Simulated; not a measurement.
# CrCl2, r2SCAN50: a self-consistent calculation at fixed positions

Program: an electronic-structure code (development build), plane waves with its own PAW datasets. The cell is a known structure type with other elements put in, at an estimated volume. It was generated, and needn't be a real material.

## Input

Lengths are in Å, energies in eV and positions fractional. Keys for the starting density, mixing and convergence are left out.

```yaml
crystal:
  lattice:
    - [1.78773767, 3.09644988, 0.0]
    - [-1.78773767, 3.09644988, 0.0]
    - [0.0, -2.06430025, 5.76801287]
  atoms:
    - { symbol: Cr, position: [0.0, 0.0, 0.0], spin: 3.0 }
    - { symbol: Cl, position: [0.58793, 0.58794, 0.7638] }
    - { symbol: Cl, position: [0.41207, 0.41206, 0.2362] }
kpoints:
  mp_grid: { grid: [4, 4, 2], shift: [0, 0, 0] }
magnetization:
  spin_polarized: true
scf:
  occupations: { method: methfessel_paxton, width: 0.0144 }
hamiltonian:
  pseudopotentials: { kind: paw }
  xc: r2scan50
basis:
  ecutwfc: 500
```

## Result

The hybrid ran on the mesh above. Its free energy and density were then corrected to a 6×6×3 mesh, by adding the change that an r2SCAN run showed between the two meshes.

- Free energy: -5551.4657 eV per cell, -1850.4886 eV per atom (its zero depends on the PAW datasets)
- Valence electrons: 28
- k-points at the start of the run: 14
- Spin: collinear
- Total spin moment of the cell: about 4.0 μB

Electrons near each atom are the smooth valence density's integral over a sphere (radii in Å: Cr 1.40, Cl 1.28). The spheres may overlap, only waves up to 11 Å⁻¹ are summed, and the values aren't ionic charges. The spin moments are the program's own, from other spheres that don't overlap.

| Atom | Electrons | Spin moment, μB |
|---|---|---|
| Cr 1 | 13.01 | 3.56 |
| Cl 2 | 6.35 | 0.04 |
| Cl 3 | 6.35 | 0.04 |

Long-wave Fourier components of the smooth valence density, as the integral over the cell of the density times exp(-iG·r), in electrons:

| h k l | d, Å | Re | Im |
|---|---|---|---|
| 0 0 1 | 5.768 | 13.2 | 0.00 |
| 1 1 -1 | 3.048 | 3.29 | 0.00 |
| 0 1 0 | 3.048 | 3.30 | 0.00 |
| 1 0 0 | 3.048 | 3.30 | 0.00 |
| 0 1 -1 | 2.915 | 12.1 | 0.00 |
| 1 0 -1 | 2.915 | 12.1 | 0.00 |
| 1 1 0 | 2.915 | 12.2 | 0.00 |
| 0 0 2 | 2.884 | 2.64 | 0.00 |
| 0 1 1 | 2.518 | 5.11 | 0.00 |
| 1 0 1 | 2.518 | 5.11 | 0.00 |
| 1 1 -2 | 2.518 | 5.08 | 0.00 |
| 1 1 1 | 2.308 | 11.9 | 0.00 |
| 0 1 -2 | 2.308 | 11.7 | 0.00 |
| 1 0 -2 | 2.308 | 11.7 | 0.00 |

This state isn't known to be the ground state. The atoms' spin moments are those before the correction to the finer mesh.
